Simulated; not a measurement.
# Sb4Re4Sn4, RPBE: a self-consistent calculation at fixed positions

Program: an electronic-structure code (development build), plane waves with its own PAW datasets. The cell is a known structure type with other elements put in, at an estimated volume. It was generated, and needn't be a real material.

## Input

Lengths are in Å, energies in eV and positions fractional. Keys for the starting density, mixing and convergence are left out.

```yaml
crystal:
  lattice:
    - [-5.433382, 0.0, 0.0]
    - [2.716691, 0.0, 9.47813]
    - [2.716691, 4.872445, 0.0]
  atoms:
    - { symbol: Sb, position: [0.54823, 0.09646, 0.25] }
    - { symbol: Sb, position: [0.70177, 0.40354, 0.25] }
    - { symbol: Sb, position: [0.45177, 0.90354, 0.75] }
    - { symbol: Sb, position: [0.29823, 0.59646, 0.75] }
    - { symbol: Re, position: [0.99921, 0.99842, 0.25] }
    - { symbol: Re, position: [0.25079, 0.50158, 0.25] }
    - { symbol: Re, position: [0.00079, 0.00158, 0.75] }
    - { symbol: Re, position: [0.74921, 0.49842, 0.75] }
    - { symbol: Sn, position: [0.2952, 0.25, 0.5904] }
    - { symbol: Sn, position: [0.9548, 0.25, 0.9096] }
    - { symbol: Sn, position: [0.7048, 0.75, 0.4096] }
    - { symbol: Sn, position: [0.0452, 0.75, 0.0904] }
kpoints:
  mp_grid: { grid: [4, 2, 4], shift: [0.0, 0.0, 0.5] }
magnetization:
  spin_polarized: false
scf:
  occupations: { method: fermi_dirac, width: 0.105 }
  lower_state_search: "off"
hamiltonian:
  pseudopotentials: { kind: paw }
  xc: rpbe
basis:
  ecutwfc: 420
```

## Result

- Free energy: -93623.2271 eV per cell, -7801.9356 eV per atom (its zero depends on the PAW datasets)
- Energy extrapolated to zero smearing: -93623.0344 eV per cell
- Valence electrons: 176
- k-points at the start of the run: 12
- Spin: not polarised

Electrons near each atom are the smooth valence density's integral over a sphere (radii in Å: Sb 1.40, Re 1.40, Sn 1.40). The spheres may overlap, only waves up to 11 Å⁻¹ are summed, and the values aren't ionic charges.

| Atom | Electrons |
|---|---|
| Sb 1 | 13.12 |
| Sb 2 | 13.12 |
| Sb 3 | 13.12 |
| Sb 4 | 13.12 |
| Re 5 | 13.63 |
| Re 6 | 13.63 |
| Re 7 | 13.63 |
| Re 8 | 13.63 |
| Sn 9 | 12.31 |
| Sn 10 | 12.31 |
| Sn 11 | 12.31 |
| Sn 12 | 12.31 |

Long-wave Fourier components of the smooth valence density, as its integral over the cell times exp(-iG·r), in electrons:

| h k l | d, Å | Re | Im |
|---|---|---|---|
| 0 2 0 | 4.739 | 19.4 | 0.00 |
| 1 0 0 | 4.604 | 8.40 | 0.00 |
| 1 0 -1 | 4.604 | 8.40 | 0.00 |
| 1 -1 0 | 4.604 | 8.40 | 0.00 |
| 1 -1 -1 | 4.604 | -8.40 | 0.00 |
| 0 1 1 | 4.333 | -2.79 | 0.00 |
| 0 1 -1 | 4.333 | 2.79 | 0.00 |
| 1 1 0 | 3.795 | 11.2 | 0.00 |
| 1 1 -1 | 3.795 | -11.2 | 0.00 |
| 1 -2 0 | 3.795 | 11.2 | 0.00 |
| 1 -2 -1 | 3.795 | 11.2 | 0.00 |
| 1 2 0 | 2.962 | -13.6 | 0.00 |
| 1 2 -1 | 2.962 | -13.6 | 0.00 |
| 1 -3 0 | 2.962 | -13.6 | 0.00 |

This state isn't known to be the ground state.
